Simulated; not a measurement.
# Ba3Sn2Cl2O5, PBE: a self-consistent calculation at fixed positions

Program: an electronic-structure code (development build), plane waves with its own PAW datasets. The cell is a known structure type with other elements put in, then strained and with its atoms displaced. It was generated, and needn't be a real material.

## Input

Lengths are in Å, energies in eV and positions fractional. Keys for the starting density, mixing and convergence are left out.

```yaml
crystal:
  lattice:
    - [-0.034661, 4.113973, -0.01169]
    - [4.106862, -0.034661, 0.010526]
    - [2.005127, 2.074056, -12.194514]
  atoms:
    - { symbol: Ba, position: [0.509821, 0.493082, 0.001375] }
    - { symbol: Ba, position: [0.325505, 0.336453, 0.323477] }
    - { symbol: Ba, position: [0.65838, 0.664143, 0.67636] }
    - { symbol: Sn, position: [0.071729, 0.085984, 0.836227] }
    - { symbol: Sn, position: [0.915144, 0.916671, 0.164866] }
    - { symbol: Cl, position: [0.189772, 0.210168, 0.586955] }
    - { symbol: Cl, position: [0.787553, 0.791412, 0.408739] }
    - { symbol: O, position: [0.597684, 0.09309, 0.812013] }
    - { symbol: O, position: [0.09138, 0.592502, 0.813388] }
    - { symbol: O, position: [0.415677, 0.908025, 0.187683] }
    - { symbol: O, position: [0.904539, 0.410631, 0.191272] }
    - { symbol: O, position: [0.993294, 0.999884, 0.998194] }
kpoints:
  mp_grid: { grid: [5, 5, 2], shift: [0.5, 0.5, 0.5] }
magnetization:
  spin_polarized: false
scf:
  occupations: { method: fermi_dirac }
  lower_state_search: "off"
hamiltonian:
  pseudopotentials: { kind: paw }
  xc: pbe
basis:
  ecutwfc: 420
```

## Result

- Free energy: -34904.0835 eV per cell, -2908.6736 eV per atom (its zero depends on the PAW datasets)
- Energy extrapolated to zero smearing: -34904.0555 eV per cell
- Valence electrons: 102
- k-points at the start of the run: 25
- Spin: not polarised

Electrons near each atom are the smooth valence density's integral over a sphere (radii in Å: Ba 1.40, Sn 1.40, Cl 1.28, O 0.95). The spheres may overlap, only waves up to 11 Å⁻¹ are summed, and the values aren't ionic charges.

| Atom | Electrons |
|---|---|
| Ba 1 | 7.37 |
| Ba 2 | 7.47 |
| Ba 3 | 7.46 |
| Sn 4 | 12.88 |
| Sn 5 | 12.82 |
| Cl 6 | 6.29 |
| Cl 7 | 6.30 |
| O 8 | 5.73 |
| O 9 | 5.73 |
| O 10 | 5.73 |
| O 11 | 5.73 |
| O 12 | 5.77 |

Long-wave Fourier components of the smooth valence density, as its integral over the cell times exp(-iG·r), in electrons:

| h k l | d, Å | Re | Im |
|---|---|---|---|
| 0 0 1 | 12.194 | 18.2 | -0.28 |
| 0 0 2 | 6.097 | -18.3 | 0.44 |
| 0 0 3 | 4.065 | -17.1 | 0.69 |
| 1 0 1 | 4.060 | 13.7 | 1.53 |
| 0 1 0 | 4.053 | 14.1 | -0.33 |
| 1 0 0 | 4.053 | 15.0 | 1.67 |
| 0 1 1 | 4.046 | 14.7 | -0.10 |
| 1 0 2 | 3.679 | 3.20 | 0.49 |
| 0 1 -1 | 3.673 | 3.35 | -0.18 |
| 1 0 -1 | 3.662 | 3.58 | 0.39 |
| 0 1 2 | 3.658 | 3.84 | -0.26 |
| 1 0 3 | 3.153 | -8.71 | 0.88 |
| 0 1 -2 | 3.149 | -8.86 | -0.29 |
| 1 0 -2 | 3.136 | -8.56 | -0.99 |

This state isn't known to be the ground state.
